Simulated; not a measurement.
# Pt4Sr2, a composed functional: a self-consistent calculation at fixed positions

Program: an electronic-structure code (development build), plane waves with its own PAW datasets. The cell is a known structure type with other elements put in, then strained and with its atoms displaced. It was generated, and needn't be a real material.

## Input

Lengths are in Å, energies in eV and positions fractional. Keys for the starting density, mixing and convergence are left out.

```yaml
crystal:
  lattice:
    - [-0.162345, 3.740653, 3.713775]
    - [3.745693, -0.08148, 3.63291]
    - [3.655118, 3.569213, 0.009095]
  atoms:
    - { symbol: Pt, position: [0.614761, 0.606985, 0.644428] }
    - { symbol: Pt, position: [0.112628, 0.611149, 0.642393] }
    - { symbol: Pt, position: [0.623336, 0.640565, 0.140795] }
    - { symbol: Pt, position: [0.595134, 0.106152, 0.644822] }
    - { symbol: Sr, position: [0.990593, 0.032302, 0.987575] }
    - { symbol: Sr, position: [0.2558, 0.2274, 0.23032] }
kpoints:
  mp_grid: { grid: [4, 4, 4], shift: [0.5, 0.5, 0.5] }
magnetization:
  spin_polarized: false
scf:
  occupations: { method: methfessel_paxton, width: 0.0143 }
  lower_state_search: "off"
hamiltonian:
  pseudopotentials: { kind: paw }
  xc: { exchange: { slater: 0.2, rpbe: 0.8 }, correlation: lyp }
basis:
  ecutwfc: 420
```

## Result

- Free energy: -56826.0599 eV per cell, -9471.0100 eV per atom (its zero depends on the PAW datasets)
- Energy extrapolated to zero smearing: -56826.0599 eV per cell
- Valence electrons: 92
- k-points at the start of the run: 32
- Spin: not polarised

Electrons near each atom are the smooth valence density's integral over a sphere (radii in Å: Pt 1.40, Sr 1.40). The spheres may overlap, only waves up to 11 Å⁻¹ are summed, and the values aren't ionic charges.

| Atom | Electrons |
|---|---|
| Pt 1 | 17.43 |
| Pt 2 | 17.33 |
| Pt 3 | 17.45 |
| Pt 4 | 17.41 |
| Sr 5 | 8.37 |
| Sr 6 | 8.38 |

Long-wave Fourier components of the smooth valence density, as its integral over the cell times exp(-iG·r), in electrons:

| h k l | d, Å | Re | Im |
|---|---|---|---|
| 1 0 0 | 4.447 | -15.2 | 11.7 |
| 0 1 0 | 4.319 | -12.2 | 12.0 |
| 1 1 1 | 4.199 | -14.3 | -13.3 |
| 0 0 1 | 4.184 | -9.58 | 15.9 |
| 0 1 1 | 3.775 | 2.40 | -2.53 |
| 1 0 1 | 3.689 | 1.59 | 0.29 |
| 1 1 0 | 3.667 | -4.84 | -1.92 |
| 1 -1 0 | 2.732 | 7.80 | 0.32 |
| 1 0 -1 | 2.654 | 7.28 | 1.17 |
| 2 1 1 | 2.632 | 6.92 | 0.07 |
| 1 2 1 | 2.607 | 7.19 | -5.31 |
| 0 1 -1 | 2.571 | 7.05 | 0.75 |
| 1 1 2 | 2.554 | 7.42 | 4.58 |
| 1 -1 -1 | 2.326 | 12.9 | 17.4 |

This state isn't known to be the ground state.
